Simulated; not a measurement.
# Hg2Cl2, a composed functional: a self-consistent calculation at fixed positions

Program: an electronic-structure code (development build), plane waves with its own PAW datasets. The cell is a known structure type with other elements put in, then strained and with its atoms displaced. It was generated, and needn't be a real material.

## Input

Lengths are in Å, energies in eV and positions fractional. Keys for the starting density, mixing and convergence are left out.

```yaml
crystal:
  lattice:
    - [-0.012082, 6.372187, 0.100325]
    - [6.505927, -0.012082, -0.099947]
    - [3.33128, 3.095375, -5.309112]
  atoms:
    - { symbol: Hg, position: [0.100186, 0.108089, 0.786084] }
    - { symbol: Hg, position: [0.891339, 0.897655, 0.199165] }
    - { symbol: Cl, position: [0.370503, 0.338153, 0.289462] }
    - { symbol: Cl, position: [0.65761, 0.654013, 0.688401] }
kpoints:
  mp_grid: { grid: [2, 2, 2], shift: [0, 0, 0] }
magnetization:
  spin_polarized: false
scf:
  occupations: { method: fermi_dirac }
hamiltonian:
  pseudopotentials: { kind: paw }
  xc:
    exchange: pbe
    correlation: pbe
    exx: { coeff: 0.424, omega: 0.283 }
basis:
  ecutwfc: 420
```

## Result

The hybrid ran on the mesh above. Its free energy and density were then corrected to a 3×4×4 mesh, by adding the change that a PBE run showed between the two meshes.

- Free energy: -29799.2386 eV per cell, -7449.8096 eV per atom (its zero depends on the PAW datasets)
- Valence electrons: 54
- k-points at the start of the run: 8
- Spin: not polarised

Electrons near each atom are the smooth valence density's integral over a sphere (radii in Å: Hg 1.40, Cl 1.28). The spheres may overlap, only waves up to 11 Å⁻¹ are summed, and the values aren't ionic charges.

| Atom | Electrons |
|---|---|
| Hg 1 | 18.79 |
| Hg 2 | 18.80 |
| Cl 3 | 6.14 |
| Cl 4 | 6.14 |

Long-wave Fourier components of the smooth valence density, as the integral over the cell of the density times exp(-iG·r), in electrons:

| h k l | d, Å | Re | Im |
|---|---|---|---|
| 0 1 1 | 5.623 | 20.1 | 0.09 |
| 1 0 0 | 5.539 | 19.7 | 1.35 |
| 0 1 0 | 5.470 | 20.4 | -0.65 |
| 1 0 1 | 5.387 | 20.6 | 2.10 |
| 0 0 1 | 5.305 | 5.52 | 0.16 |
| 1 -1 0 | 4.558 | 42.4 | 0.23 |
| 1 1 1 | 4.544 | 42.4 | 1.81 |
| 1 -1 -1 | 3.536 | 5.93 | 0.39 |
| 1 1 0 | 3.452 | 4.42 | 0.25 |
| 1 1 2 | 3.450 | 5.50 | 0.63 |
| 1 -1 1 | 3.384 | 4.10 | 0.84 |
| 0 2 1 | 3.252 | 34.3 | 1.18 |
| 2 0 1 | 3.185 | 33.6 | 1.82 |
| 0 1 2 | 3.149 | -1.76 | 0.51 |

This state isn't known to be the ground state.
